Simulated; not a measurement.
# AgAu3, r2SCAN +U with spin-orbit coupling: a self-consistent calculation at fixed positions

Program: an electronic-structure code (development build), plane waves with its own PAW datasets. The cell is a known structure type with other elements put in, at an estimated volume. It was generated, and needn't be a real material.

## Input

Lengths are in Å, energies in eV and positions fractional. Keys for the starting density, mixing and convergence are left out.

```yaml
crystal:
  lattice:
    - [4.122246, 0.0, 0.0]
    - [0.0, 4.122246, 0.0]
    - [0.0, 0.0, 4.122246]
  atoms:
    - { symbol: Ag, position: [0.0, 0.0, 0.0] }
    - { symbol: Au, position: [0.0, 0.5, 0.5] }
    - { symbol: Au, position: [0.5, 0.0, 0.5] }
    - { symbol: Au, position: [0.5, 0.5, 0.0] }
kpoints:
  mp_grid: { grid: [5, 5, 5], shift: [0.0, 0.0, 0.0] }
magnetization:
  noncollinear: true
  spin_orbit: true
scf:
  occupations: { method: fermi_dirac }
hamiltonian:
  pseudopotentials: { kind: paw_fr }
  xc: r2scan
  hubbard:
    projectors: all-electron-ortho-atomic
    sites: [{ species: Au, l: d, u_eff: 7.9 }]
basis:
  ecutwfc: 500
```

## Result

- Free energy: -47010.1519 eV per cell, -11752.5380 eV per atom (its zero depends on the PAW datasets)
- Energy extrapolated to zero smearing: -47010.1343 eV per cell
- Valence electrons: 76
- k-points at the start of the run: 10
- Spin: spinor wavefunctions, with every site's spin moment under 0.01 μB

Electrons near each atom are the smooth valence density's integral over a sphere (radii in Å: Ag 1.40, Au 1.40). The spheres may overlap, only waves up to 11 Å⁻¹ are summed, and the values aren't ionic charges.

| Atom | Electrons |
|---|---|
| Ag 1 | 18.07 |
| Au 2 | 17.92 |
| Au 3 | 17.92 |
| Au 4 | 17.92 |

Eigenvalues of the Hubbard occupation matrices (spin and orbital together):

- Au 2 5d: 0.98 0.98 0.99 0.99 0.99 0.99 0.99 0.99 0.99 0.99
- Au 3 5d: 0.98 0.98 0.99 0.99 0.99 0.99 0.99 0.99 0.99 0.99
- Au 4 5d: 0.98 0.98 0.99 0.99 0.99 0.99 0.99 0.99 0.99 0.99

Long-wave Fourier components of the smooth valence density, as its integral over the cell times exp(-iG·r), in electrons:

| h k l | d, Å | Re | Im |
|---|---|---|---|
| 0 0 1 | 4.122 | 0.50 | 0.00 |
| 0 1 0 | 4.122 | 0.50 | 0.00 |
| 1 0 0 | 4.122 | 0.50 | 0.00 |
| 0 1 1 | 2.915 | 0.89 | 0.00 |
| 0 1 -1 | 2.915 | 0.89 | 0.00 |
| 1 0 1 | 2.915 | 0.89 | 0.00 |
| 1 0 -1 | 2.915 | 0.89 | 0.00 |
| 1 1 0 | 2.915 | 0.89 | 0.00 |
| 1 -1 0 | 2.915 | 0.89 | 0.00 |
| 1 1 1 | 2.380 | 37.9 | 0.00 |
| 1 1 -1 | 2.380 | 37.9 | 0.00 |
| 1 -1 1 | 2.380 | 37.9 | 0.00 |
| 1 -1 -1 | 2.380 | 37.9 | 0.00 |
| 0 0 2 | 2.061 | 31.2 | 0.00 |

This state isn't known to be the ground state.
